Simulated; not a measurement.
# Fe4Si2O8, BLYP +U: a self-consistent calculation at fixed positions

Program: an electronic-structure code (development build), plane waves with its own PAW datasets. The cell matches entry 9005825 of the Crystallography Open Database, at 1.033 times its volume per atom.

## Input

Lengths are in Å, energies in eV and positions fractional. Keys for the starting density, mixing and convergence are left out.

```yaml
crystal:
  lattice:
    - [0.0, 4.20112698, 4.20112698]
    - [4.20112698, 0.0, 4.20112698]
    - [4.20112698, 4.20112698, 0.0]
  atoms:
    - { symbol: Fe, position: [0.625, 0.625, 0.625], spin: 4.0 }
    - { symbol: Fe, position: [0.125, 0.625, 0.625], spin: 4.0 }
    - { symbol: Fe, position: [0.625, 0.625, 0.125], spin: 4.0 }
    - { symbol: Fe, position: [0.625, 0.125, 0.625], spin: 4.0 }
    - { symbol: Si, position: [0.0, 0.0, 0.0], spin: 0.0 }
    - { symbol: Si, position: [0.25, 0.25, 0.25], spin: 0.0 }
    - { symbol: O, position: [0.3657, 0.3657, 0.3657], spin: 0.0 }
    - { symbol: O, position: [0.3471, 0.8843, 0.8843], spin: 0.0 }
    - { symbol: O, position: [0.3657, 0.3657, 0.9029], spin: 0.0 }
    - { symbol: O, position: [0.8843, 0.3471, 0.8843], spin: 0.0 }
    - { symbol: O, position: [0.9029, 0.3657, 0.3657], spin: 0.0 }
    - { symbol: O, position: [0.8843, 0.8843, 0.8843], spin: 0.0 }
    - { symbol: O, position: [0.3657, 0.9029, 0.3657], spin: 0.0 }
    - { symbol: O, position: [0.8843, 0.8843, 0.3471], spin: 0.0 }
kpoints:
  mp_grid: { grid: [4, 4, 4], shift: [0.0, 0.0, 0.0] }
magnetization:
  spin_polarized: true
scf:
  occupations: { method: fermi_dirac, width: 0.0443 }
  lower_state_search: full
hamiltonian:
  pseudopotentials: { kind: paw }
  xc: blyp
  hubbard:
    projectors: all-electron-ortho-atomic
    sites: [{ species: Fe, l: d, u_eff: 1.37 }]
basis:
  ecutwfc: 420
```

## Result

- Free energy: -23789.4192 eV per cell, -1699.2442 eV per atom (its zero depends on the PAW datasets)
- Energy extrapolated to zero smearing: -23789.4192 eV per cell
- Valence electrons: 120
- k-points at the start of the run: 36 (the crystal's symmetry wasn't imposed)
- Spin: collinear
- Total spin moment of the cell: about 8.0 μB

Electrons near each atom are the smooth valence density's integral over a sphere (radii in Å: Fe 1.40, Si 1.40, O 0.95). The spheres may overlap, only waves up to 11 Å⁻¹ are summed, and the values aren't ionic charges. The spin moments are the program's own, from other spheres that don't overlap.

| Atom | Electrons | Spin moment, μB |
|---|---|---|
| Fe 1 | 15.27 | -3.40 |
| Fe 2 | 15.27 | 3.43 |
| Fe 3 | 15.27 | 3.43 |
| Fe 4 | 15.27 | 3.43 |
| Si 5 | 6.25 | 0.01 |
| Si 6 | 6.25 | 0.01 |
| O 7 | 5.81 | 0.12 |
| O 8 | 5.81 | 0.04 |
| O 9 | 5.81 | 0.04 |
| O 10 | 5.81 | 0.04 |
| O 11 | 5.81 | 0.04 |
| O 12 | 5.81 | 0.12 |
| O 13 | 5.81 | 0.04 |
| O 14 | 5.81 | 0.04 |

Long-wave Fourier components of the smooth valence density, as its integral over the cell times exp(-iG·r), in electrons:

| h k l | d, Å | Re | Im |
|---|---|---|---|
| 0 0 1 | 4.851 | -14.4 | 14.4 |
| 0 1 0 | 4.851 | -14.4 | 14.4 |
| 1 0 0 | 4.851 | -14.4 | 14.4 |
| 1 1 1 | 4.851 | -14.4 | -14.4 |
| 0 1 1 | 4.201 | 0.00 | 0.04 |
| 1 0 1 | 4.201 | 0.00 | 0.04 |
| 1 1 0 | 4.201 | 0.00 | 0.04 |
| 0 1 -1 | 2.971 | 2.33 | 0.00 |
| 1 0 -1 | 2.971 | 2.33 | 0.00 |
| 1 1 2 | 2.971 | 2.28 | 0.00 |
| 1 2 1 | 2.971 | 2.28 | 0.00 |
| 1 -1 0 | 2.971 | 2.33 | 0.00 |
| 2 1 1 | 2.971 | 2.28 | 0.00 |
| 0 1 2 | 2.533 | 15.5 | 15.5 |

This state isn't known to be the ground state.
